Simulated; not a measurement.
# O8F8Sb8, PBE: a self-consistent calculation at fixed positions

Program: an electronic-structure code (development build), plane waves with its own PAW datasets. The cell is a slab in vacuum. It was generated, and needn't be a real material.

## Input

Lengths are in Å, energies in eV and positions fractional. Keys for the starting density, mixing and convergence are left out.

```yaml
crystal:
  lattice:
    - [7.091104, 0.0, 0.0]
    - [-2.568542, 9.663659, 0.0]
    - [0.0, 0.0, 17.579218]
  atoms:
    - { symbol: O, position: [0.080858, 0.047141, 0.016449] }
    - { symbol: O, position: [0.748184, 0.189124, 0.195744] }
    - { symbol: O, position: [0.39105, 0.542374, 0.12963] }
    - { symbol: O, position: [0.070236, 0.658432, 0.314257] }
    - { symbol: O, position: [0.126075, 0.674696, 0.155809] }
    - { symbol: O, position: [0.802681, 0.801056, 0.353175] }
    - { symbol: O, position: [0.707111, 0.978182, 0.083596] }
    - { symbol: O, position: [0.452262, 0.127937, 0.271228] }
    - { symbol: F, position: [0.967712, 0.320567, 0.059184] }
    - { symbol: F, position: [0.672683, 0.438891, 0.247792] }
    - { symbol: F, position: [0.443701, 0.285095, 0.06162] }
    - { symbol: F, position: [0.169126, 0.421147, 0.228008] }
    - { symbol: F, position: [0.377872, 0.799802, 0.039479] }
    - { symbol: F, position: [0.087557, 0.914946, 0.219857] }
    - { symbol: F, position: [0.841785, 0.782455, 0.05891] }
    - { symbol: F, position: [0.567445, 0.908046, 0.235816] }
    - { symbol: Sb, position: [0.999573, 0.152185, 0.119867] }
    - { symbol: Sb, position: [0.689792, 0.277111, 0.312502] }
    - { symbol: Sb, position: [0.59939, 0.497594, 0.057395] }
    - { symbol: Sb, position: [0.285003, 0.600724, 0.245351] }
    - { symbol: Sb, position: [0.21855, 0.60707, 0.048145] }
    - { symbol: Sb, position: [0.906693, 0.746277, 0.248499] }
    - { symbol: Sb, position: [0.466021, 0.024342, 0.165301] }
    - { symbol: Sb, position: [0.221448, 0.205335, 0.353303] }
kpoints:
  mp_grid: { grid: [3, 2, 1], shift: [0.5, 0.0, 0.0] }
magnetization:
  spin_polarized: false
scf:
  occupations: { method: gaussian, width: 0.0581 }
  lower_state_search: "off"
hamiltonian:
  pseudopotentials: { kind: paw }
  xc: pbe
basis:
  ecutwfc: 420
```

## Result

- Free energy: -62862.9013 eV per cell, -2619.2876 eV per atom (its zero depends on the PAW datasets)
- Energy extrapolated to zero smearing: -62862.8672 eV per cell
- Valence electrons: 224
- k-points at the start of the run: 4
- Spin: not polarised

Electrons near each atom are the smooth valence density's integral over a sphere (radii in Å: O 0.95, F 0.96, Sb 1.40). The spheres may overlap, only waves up to 11 Å⁻¹ are summed, and the values aren't ionic charges.

| Atom | Electrons |
|---|---|
| O 1 | 5.25 |
| O 2 | 5.52 |
| O 3 | 5.65 |
| O 4 | 5.60 |
| O 5 | 5.57 |
| O 6 | 5.36 |
| O 7 | 5.31 |
| O 8 | 5.58 |
| F 9 | 6.66 |
| F 10 | 6.67 |
| F 11 | 6.61 |
| F 12 | 6.79 |
| F 13 | 6.67 |
| F 14 | 6.73 |
| F 15 | 6.49 |
| F 16 | 6.69 |
| Sb 17 | 12.80 |
| Sb 18 | 12.98 |
| Sb 19 | 12.81 |
| Sb 20 | 13.41 |
| Sb 21 | 13.05 |
| Sb 22 | 13.26 |
| Sb 23 | 12.94 |
| Sb 24 | 12.72 |

Long-wave Fourier components of the smooth valence density, as its integral over the cell times exp(-iG·r), in electrons:

| h k l | d, Å | Re | Im |
|---|---|---|---|
| 0 0 1 | 17.579 | 75.0 | -158 |
| 0 1 0 | 9.664 | -6.25 | -1.16 |
| 0 0 2 | 8.790 | -40.1 | -53.4 |
| 0 1 1 | 8.469 | -8.26 | 10.5 |
| 0 1 -1 | 8.469 | -4.28 | 8.33 |
| 1 0 0 | 6.853 | 1.39 | -12.4 |
| 0 1 2 | 6.502 | 3.21 | -1.90 |
| 0 1 -2 | 6.502 | -14.8 | -0.29 |
| 1 -1 0 | 6.423 | -4.63 | 0.89 |
| 1 0 1 | 6.385 | -8.87 | -8.55 |
| 1 0 -1 | 6.385 | 2.16 | -6.89 |
| 1 -1 1 | 6.033 | -7.83 | 29.8 |
| 1 -1 -1 | 6.033 | 2.19 | 7.55 |
| 0 0 3 | 5.860 | 23.7 | -7.63 |

This state isn't known to be the ground state.
